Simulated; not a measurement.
# FRb, Hartree-Fock: a self-consistent calculation at fixed positions

Program: an electronic-structure code (development build), plane waves with its own PAW datasets. The cell is a crystal's, with a point defect. It was generated, and needn't be a real material.

## Input

Lengths are in Å, energies in eV and positions fractional. Keys for the starting density, mixing and convergence are left out.

```yaml
crystal:
  lattice:
    - [0.034207, 2.810294, 2.832501]
    - [2.869623, 0.001393, 2.865314]
    - [2.893085, 2.866569, -0.022068]
  atoms:
    - { symbol: F, position: [0.012548, 0.96226, 0.011881] }
    - { symbol: Rb, position: [0.508102, 0.475472, 0.494248] }
kpoints:
  mp_grid: { grid: [4, 3, 3], shift: [0, 0, 0] }
magnetization:
  spin_polarized: false
scf:
  occupations: { method: fermi_dirac }
hamiltonian:
  pseudopotentials: { kind: paw }
  xc: hf
basis:
  ecutwfc: 420
```

## Result

The hybrid ran on the mesh above. Its free energy and density were then corrected to a 6×6×5 mesh, by adding the change that a PBE run showed between the two meshes.

- Free energy: -4029.5099 eV per cell, -2014.7549 eV per atom (its zero depends on the PAW datasets)
- Valence electrons: 16
- k-points at the start of the run: 19
- Spin: not polarised

Electrons near each atom are the smooth valence density's integral over a sphere (radii in Å: F 0.96, Rb 1.40). The spheres may overlap, only waves up to 11 Å⁻¹ are summed, and the values aren't ionic charges.

| Atom | Electrons |
|---|---|
| F 1 | 6.81 |
| Rb 2 | 7.46 |

Long-wave Fourier components of the smooth valence density, as its integral over the cell times exp(-iG·r), in electrons:

| h k l | d, Å | Re | Im |
|---|---|---|---|
| 0 0 1 | 3.335 | 1.24 | -0.61 |
| 1 1 1 | 3.300 | 1.30 | -0.15 |
| 0 1 0 | 3.298 | 1.17 | 0.68 |
| 1 0 0 | 3.248 | 1.30 | -0.23 |
| 0 1 1 | 2.864 | 9.35 | 1.64 |
| 1 1 0 | 2.860 | 9.39 | 1.28 |
| 1 0 1 | 2.837 | 9.35 | -0.90 |
| 1 1 2 | 2.036 | 6.00 | 0.37 |
| 0 1 -1 | 2.034 | 5.81 | 1.49 |
| 1 2 1 | 2.028 | 5.69 | 1.84 |
| 1 0 -1 | 2.019 | 5.93 | -0.18 |
| 1 -1 0 | 1.995 | 5.58 | -1.62 |
| 2 1 1 | 1.995 | 5.81 | 0.18 |
| 0 1 2 | 1.736 | 2.28 | 0.06 |

This state isn't known to be the ground state.
